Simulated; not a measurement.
# SrNiF6As, a composed functional: a self-consistent calculation at fixed positions

Program: an electronic-structure code (development build), plane waves with its own PAW datasets. The cell is a crystal's, with a point defect. It was generated, and needn't be a real material.

## Input

Lengths are in Å, energies in eV and positions fractional. Keys for the starting density, mixing and convergence are left out.

```yaml
crystal:
  lattice:
    - [3.87242, 2.253286, 2.369605]
    - [-3.901707, 2.240027, 2.428497]
    - [-0.026126, -4.355569, 2.27227]
  atoms:
    - { symbol: Sr, position: [0.494367, 0.489274, 0.518262] }
    - { symbol: Ni, position: [0.982036, 0.004031, 0.007839] }
    - { symbol: F, position: [0.305338, 0.926287, 0.270549] }
    - { symbol: F, position: [0.297676, 0.294778, 0.898877] }
    - { symbol: F, position: [0.918893, 0.290642, 0.288183] }
    - { symbol: F, position: [0.725151, 0.087057, 0.735042] }
    - { symbol: F, position: [0.085085, 0.738487, 0.732756] }
    - { symbol: F, position: [0.720835, 0.725324, 0.105134] }
    - { symbol: As, position: [0.006337, 0.063261, 0.484647] }
kpoints:
  mp_grid: { grid: [4, 4, 4], shift: [0.0, 0.0, 0.5] }
magnetization:
  spin_polarized: false
scf:
  occupations: { method: fermi_dirac, width: 0.0165 }
  lower_state_search: "off"
hamiltonian:
  pseudopotentials: { kind: paw }
  xc: { exchange: r2scan, correlation: pbesol }
basis:
  ecutwfc: 500
```

## Result

- Free energy: -19149.7444 eV per cell, -2127.7494 eV per atom (its zero depends on the PAW datasets)
- Energy extrapolated to zero smearing: -19149.7355 eV per cell
- Valence electrons: 85
- k-points at the start of the run: 32
- Spin: not polarised

Electrons near each atom are the smooth valence density's integral over a sphere (radii in Å: Sr 1.40, Ni 1.38, F 0.96, As 1.40). The spheres may overlap, only waves up to 11 Å⁻¹ are summed, and the values aren't ionic charges.

| Atom | Electrons |
|---|---|
| Sr 1 | 7.88 |
| Ni 2 | 18.36 |
| F 3 | 6.73 |
| F 4 | 6.72 |
| F 5 | 6.88 |
| F 6 | 6.78 |
| F 7 | 6.74 |
| F 8 | 6.73 |
| As 9 | 14.73 |

Long-wave Fourier components of the smooth valence density, as its integral over the cell times exp(-iG·r), in electrons:

| h k l | d, Å | Re | Im |
|---|---|---|---|
| 0 1 0 | 4.939 | 26.8 | -5.57 |
| 1 0 0 | 4.881 | 26.0 | 1.22 |
| 0 0 1 | 4.732 | 3.66 | -1.05 |
| 1 -1 0 | 3.887 | 27.6 | 5.54 |
| 1 0 -1 | 3.835 | 3.97 | 3.85 |
| 0 1 -1 | 3.822 | 6.36 | 7.12 |
| 1 1 0 | 3.166 | 24.5 | -2.10 |
| 0 1 1 | 3.118 | 7.51 | 2.65 |
| 1 0 1 | 3.082 | 6.34 | 0.59 |
| 1 1 -1 | 3.035 | 15.3 | 4.84 |
| 1 -1 -1 | 3.023 | 9.50 | -1.43 |
| 1 -1 1 | 2.984 | 11.5 | -1.88 |
| 0 2 0 | 2.469 | 9.29 | -4.02 |
| 2 0 0 | 2.440 | 12.1 | 4.74 |

This state isn't known to be the ground state.
